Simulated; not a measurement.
# Fe4Ge2O8, r2SCAN: a self-consistent calculation at fixed positions

Program: an electronic-structure code (development build), plane waves with its own PAW datasets. The cell is a known structure type with other elements put in, then strained and with its atoms displaced. It was generated, and needn't be a real material.

## Input

Lengths are in Å, energies in eV and positions fractional. Keys for the starting density, mixing and convergence are left out.

```yaml
crystal:
  lattice:
    - [-0.04662, 4.213999, 4.236421]
    - [3.994568, 0.12257, 4.067231]
    - [4.072559, 4.122801, 0.044579]
  atoms:
    - { symbol: Fe, position: [0.630347, 0.634586, 0.62646] }
    - { symbol: Fe, position: [0.12354, 0.594924, 0.64928] }
    - { symbol: Fe, position: [0.641934, 0.625508, 0.115098] }
    - { symbol: Fe, position: [0.640635, 0.102858, 0.621042] }
    - { symbol: Ge, position: [0.002863, 0.995972, 0.998325] }
    - { symbol: Ge, position: [0.252955, 0.232839, 0.245288] }
    - { symbol: O, position: [0.360587, 0.368404, 0.34925] }
    - { symbol: O, position: [0.325502, 0.900383, 0.889058] }
    - { symbol: O, position: [0.38174, 0.355351, 0.920027] }
    - { symbol: O, position: [0.882742, 0.347025, 0.885478] }
    - { symbol: O, position: [0.923509, 0.350138, 0.362994] }
    - { symbol: O, position: [0.888313, 0.891821, 0.875711] }
    - { symbol: O, position: [0.357266, 0.891757, 0.373579] }
    - { symbol: O, position: [0.881895, 0.871568, 0.351526] }
kpoints:
  mp_grid: { grid: [4, 4, 4], shift: [0.0, 0.0, 0.0] }
magnetization:
  spin_polarized: false
scf:
  occupations: { method: methfessel_paxton, width: 0.2859 }
  lower_state_search: "off"
hamiltonian:
  pseudopotentials: { kind: paw }
  xc: r2scan
basis:
  ecutwfc: 500
```

## Result

- Free energy: -31086.9132 eV per cell, -2220.4938 eV per atom (its zero depends on the PAW datasets)
- Energy extrapolated to zero smearing: -31086.9226 eV per cell
- Valence electrons: 140
- k-points at the start of the run: 36
- Spin: not polarised

Electrons near each atom are the smooth valence density's integral over a sphere (radii in Å: Fe 1.40, Ge 1.40, O 0.95). The spheres may overlap, only waves up to 11 Å⁻¹ are summed, and the values aren't ionic charges.

| Atom | Electrons |
|---|---|
| Fe 1 | 15.56 |
| Fe 2 | 15.57 |
| Fe 3 | 15.51 |
| Fe 4 | 15.50 |
| Ge 5 | 17.00 |
| Ge 6 | 17.57 |
| O 7 | 5.85 |
| O 8 | 5.97 |
| O 9 | 5.99 |
| O 10 | 5.96 |
| O 11 | 5.92 |
| O 12 | 5.91 |
| O 13 | 5.97 |
| O 14 | 5.89 |

Long-wave Fourier components of the smooth valence density, as the integral over the cell of the density times exp(-iG·r), in electrons:

| h k l | d, Å | Re | Im |
|---|---|---|---|
| 1 0 0 | 4.847 | -1.95 | 6.28 |
| 1 1 1 | 4.774 | -3.83 | -5.48 |
| 0 0 1 | 4.708 | -2.37 | 6.49 |
| 0 1 0 | 4.589 | -3.09 | 4.98 |
| 1 1 0 | 4.124 | -5.07 | -0.99 |
| 1 0 1 | 4.103 | -1.14 | 0.04 |
| 0 1 1 | 4.055 | -3.54 | -1.48 |
| 2 1 1 | 2.987 | 19.8 | -0.81 |
| 1 0 -1 | 2.937 | 19.8 | -2.77 |
| 1 1 2 | 2.897 | 19.7 | 2.34 |
| 1 -1 0 | 2.872 | 20.0 | 1.47 |
| 1 2 1 | 2.848 | 18.8 | 3.50 |
| 0 1 -1 | 2.836 | 18.3 | 0.80 |
| 2 1 0 | 2.538 | 21.9 | 21.1 |

This state isn't known to be the ground state. Spin polarisation was switched off, and a magnetic state may lie much lower.
